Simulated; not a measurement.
# SrSc2, r2SCAN: a self-consistent calculation at fixed positions

Program: an electronic-structure code (development build), plane waves with its own PAW datasets. The cell is a crystal's, with a point defect. It was generated, and needn't be a real material.

## Input

Lengths are in Å, energies in eV and positions fractional. Keys for the starting density, mixing and convergence are left out.

```yaml
crystal:
  lattice:
    - [-2.951158, -0.039745, 3.002942]
    - [2.940901, 0.037544, 2.992685]
    - [0.077288, 5.911263, -0.002201]
  atoms:
    - { symbol: Sr, position: [0.506872, 0.516443, 0.005519] }
    - { symbol: Sc, position: [0.019954, 0.96579, 0.009709] }
    - { symbol: Sc, position: [0.487122, 0.498383, 0.510811] }
kpoints:
  mp_grid: { grid: [4, 4, 3], shift: [0.0, 0.0, 0.5] }
magnetization:
  spin_polarized: false
scf:
  occupations: { method: methfessel_paxton, width: 0.0982 }
  lower_state_search: "off"
hamiltonian:
  pseudopotentials: { kind: paw }
  xc: r2scan
basis:
  ecutwfc: 500
```

## Result

- Free energy: -7831.8858 eV per cell, -2610.6286 eV per atom (its zero depends on the PAW datasets)
- Energy extrapolated to zero smearing: -7831.8846 eV per cell
- Valence electrons: 32
- k-points at the start of the run: 26
- Spin: not polarised

Electrons near each atom are the smooth valence density's integral over a sphere (radii in Å: Sr 1.40, Sc 1.40). The spheres may overlap, only waves up to 11 Å⁻¹ are summed, and the values aren't ionic charges.

| Atom | Electrons |
|---|---|
| Sr 1 | 8.33 |
| Sc 2 | 9.41 |
| Sc 3 | 9.23 |

Long-wave Fourier components of the smooth valence density, as its integral over the cell times exp(-iG·r), in electrons:

| h k l | d, Å | Re | Im |
|---|---|---|---|
| 0 0 1 | 5.910 | 7.90 | -0.21 |
| 1 0 0 | 4.209 | -6.34 | -1.37 |
| 0 1 0 | 4.195 | -6.43 | 2.27 |
| 1 0 -1 | 3.460 | 8.40 | 0.61 |
| 0 1 1 | 3.450 | 8.43 | 1.39 |
| 1 0 1 | 3.398 | 8.28 | -0.78 |
| 0 1 -1 | 3.392 | 8.11 | 2.74 |
| 1 1 0 | 2.998 | 16.7 | 0.48 |
| 0 0 2 | 2.955 | 16.4 | -1.87 |
| 1 -1 0 | 2.945 | 16.1 | -1.32 |
| 1 1 -1 | 2.674 | 3.84 | -0.50 |
| 1 1 1 | 2.673 | 3.79 | -0.68 |
| 1 -1 -1 | 2.664 | 3.60 | -1.98 |
| 1 -1 1 | 2.609 | 3.28 | -2.07 |

This state isn't known to be the ground state.
